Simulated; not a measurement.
# OBr2, a composed functional: a self-consistent calculation at fixed positions

Program: an electronic-structure code (development build), plane waves with its own PAW datasets. The system is an isolated atom, molecule or cluster in a periodic box.

## Input

Lengths are in Å, energies in eV and positions fractional. Keys for the starting density, mixing and convergence are left out.

```yaml
crystal:
  lattice:
    - [8.874556, 0.0, 0.0]
    - [0.0, 8.095732, 0.0]
    - [0.0, 0.0, 9.624191]
  atoms:
    - { symbol: O, position: [0.59447695, 0.444535079, 0.559681168] }
    - { symbol: Br, position: [0.40552305, 0.479283829, 0.62606343] }
    - { symbol: Br, position: [0.583720051, 0.555464921, 0.37393657] }
kpoints:
  mp_grid: { grid: [1, 1, 1], shift: [0, 0, 0] }
magnetization:
  spin_polarized: false
scf:
  occupations: { method: gaussian, width: 0.0782 }
hamiltonian:
  pseudopotentials: { kind: paw }
  xc:
    exchange: pbe
    correlation: pbe
    exx: { coeff: 0.34, omega: 0.211 }
basis:
  ecutwfc: 420
```

## Result

- Free energy: -6134.2951 eV per cell, -2044.7650 eV per atom (its zero depends on the PAW datasets)
- Valence electrons: 20
- k-points at the start of the run: 1
- Spin: not polarised

Electrons near each atom are the smooth valence density's integral over a sphere (radii in Å: O 0.95, Br 1.40). The spheres may overlap, only waves up to 11 Å⁻¹ are summed, and the values aren't ionic charges.

| Atom | Electrons |
|---|---|
| O 1 | 5.51 |
| Br 2 | 6.24 |
| Br 3 | 5.95 |

Long-wave Fourier components of the smooth valence density, as its integral over the cell times exp(-iG·r), in electrons:

| h k l | d, Å | Re | Im |
|---|---|---|---|
| 0 0 1 | 9.624 | -14.4 | 2.14 |
| 1 0 0 | 8.875 | -15.4 | 2.91 |
| 0 1 0 | 8.096 | -17.2 | -0.72 |
| 1 0 1 | 6.524 | 14.3 | -4.34 |
| 1 0 -1 | 6.524 | 8.04 | -1.07 |
| 0 1 1 | 6.195 | 15.0 | -1.17 |
| 0 1 -1 | 6.195 | 9.92 | 2.98 |
| 1 1 0 | 5.981 | 13.0 | -1.91 |
| 1 -1 0 | 5.981 | 13.6 | -3.06 |
| 1 1 1 | 5.080 | -14.2 | 3.90 |
| 1 1 -1 | 5.080 | -5.18 | -0.68 |
| 1 -1 1 | 5.080 | -10.2 | 3.94 |
| 1 -1 -1 | 5.080 | -8.91 | 2.14 |
| 0 0 2 | 4.812 | 3.78 | -3.47 |

This state isn't known to be the ground state.
